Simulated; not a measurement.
# Rh8Tb4, PBE +U: a self-consistent calculation at fixed positions

Program: an electronic-structure code (development build), plane waves with its own PAW datasets. The cell matches entry 1537881 of the Crystallography Open Database, at 1.034 times its volume per atom.

## Input

Lengths are in Å, energies in eV and positions fractional. Keys for the starting density, mixing and convergence are left out.

```yaml
crystal:
  lattice:
    - [3.78682904, 3.78682904, 7.57365809]
    - [7.57365809, 3.78682904, 3.78682904]
    - [3.78682904, 7.57365809, 3.78682904]
  atoms:
    - { symbol: Rh, position: [0.3125, 0.3125, 0.3125] }
    - { symbol: Rh, position: [0.8125, 0.8125, 0.8125] }
    - { symbol: Rh, position: [0.0625, 0.5625, 0.0625] }
    - { symbol: Rh, position: [0.5625, 0.0625, 0.5625] }
    - { symbol: Rh, position: [0.0625, 0.5625, 0.5625] }
    - { symbol: Rh, position: [0.5625, 0.0625, 0.0625] }
    - { symbol: Rh, position: [0.0625, 0.0625, 0.5625] }
    - { symbol: Rh, position: [0.5625, 0.5625, 0.0625] }
    - { symbol: Tb, position: [0.0, 0.0, 0.0] }
    - { symbol: Tb, position: [0.5, 0.5, 0.5] }
    - { symbol: Tb, position: [0.125, 0.125, 0.125] }
    - { symbol: Tb, position: [0.625, 0.625, 0.625] }
kpoints:
  mp_grid: { grid: [4, 4, 4], shift: [0.0, 0.0, 0.0] }
magnetization:
  spin_polarized: true
scf:
  occupations: { method: fermi_dirac }
hamiltonian:
  pseudopotentials: { kind: paw }
  xc: pbe
  hubbard:
    projectors: all-electron-ortho-atomic
    sites: [{ species: Tb, l: f, u_eff: 4.88 }]
basis:
  ecutwfc: 420
```

## Result

- Free energy: -91005.2209 eV per cell, -7583.7684 eV per atom (its zero depends on the PAW datasets)
- Energy extrapolated to zero smearing: -91005.0815 eV per cell
- Valence electrons: 212
- k-points at the start of the run: 13
- Spin: collinear

Electrons near each atom are the smooth valence density's integral over a sphere (radii in Å: Rh 1.40, Tb 1.40). The spheres may overlap, only waves up to 11 Å⁻¹ are summed, and the values aren't ionic charges. The spin moments are the program's own, from other spheres that don't overlap.

| Atom | Electrons | Spin moment, μB |
|---|---|---|
| Rh 1 | 16.35 | -0.09 |
| Rh 2 | 16.35 | -0.09 |
| Rh 3 | 16.36 | -0.09 |
| Rh 4 | 16.36 | -0.09 |
| Rh 5 | 16.36 | -0.09 |
| Rh 6 | 16.36 | -0.09 |
| Rh 7 | 16.36 | -0.09 |
| Rh 8 | 16.36 | -0.09 |
| Tb 9 | 16.77 | 6.08 |
| Tb 10 | 16.77 | 6.08 |
| Tb 11 | 16.77 | 6.08 |
| Tb 12 | 16.77 | 6.08 |

Long-wave Fourier components of the smooth valence density, as its integral over the cell times exp(-iG·r), in electrons:

| h k l | d, Å | Re | Im |
|---|---|---|---|
| 0 1 1 | 4.373 | -9.34 | 9.34 |
| 1 0 1 | 4.373 | -9.34 | 9.34 |
| 1 1 0 | 4.373 | -9.34 | 9.34 |
| 2 2 2 | 4.373 | -9.36 | -9.36 |
| 1 0 -1 | 2.678 | 41.5 | 0.00 |
| 0 1 -1 | 2.678 | 41.5 | 0.00 |
| 1 -1 0 | 2.678 | 41.5 | 0.00 |
| 3 2 3 | 2.678 | 41.5 | 0.00 |
| 2 3 3 | 2.678 | 41.5 | 0.00 |
| 3 3 2 | 2.678 | 41.5 | 0.00 |
| 0 0 2 | 2.284 | 40.6 | -40.6 |
| 2 0 0 | 2.284 | 40.6 | -40.6 |
| 0 2 0 | 2.284 | 40.6 | -40.6 |
| 2 1 3 | 2.284 | 40.6 | 40.6 |

This state isn't known to be the ground state. An open f shell has many self-consistent states, and a run often ends in a higher one.
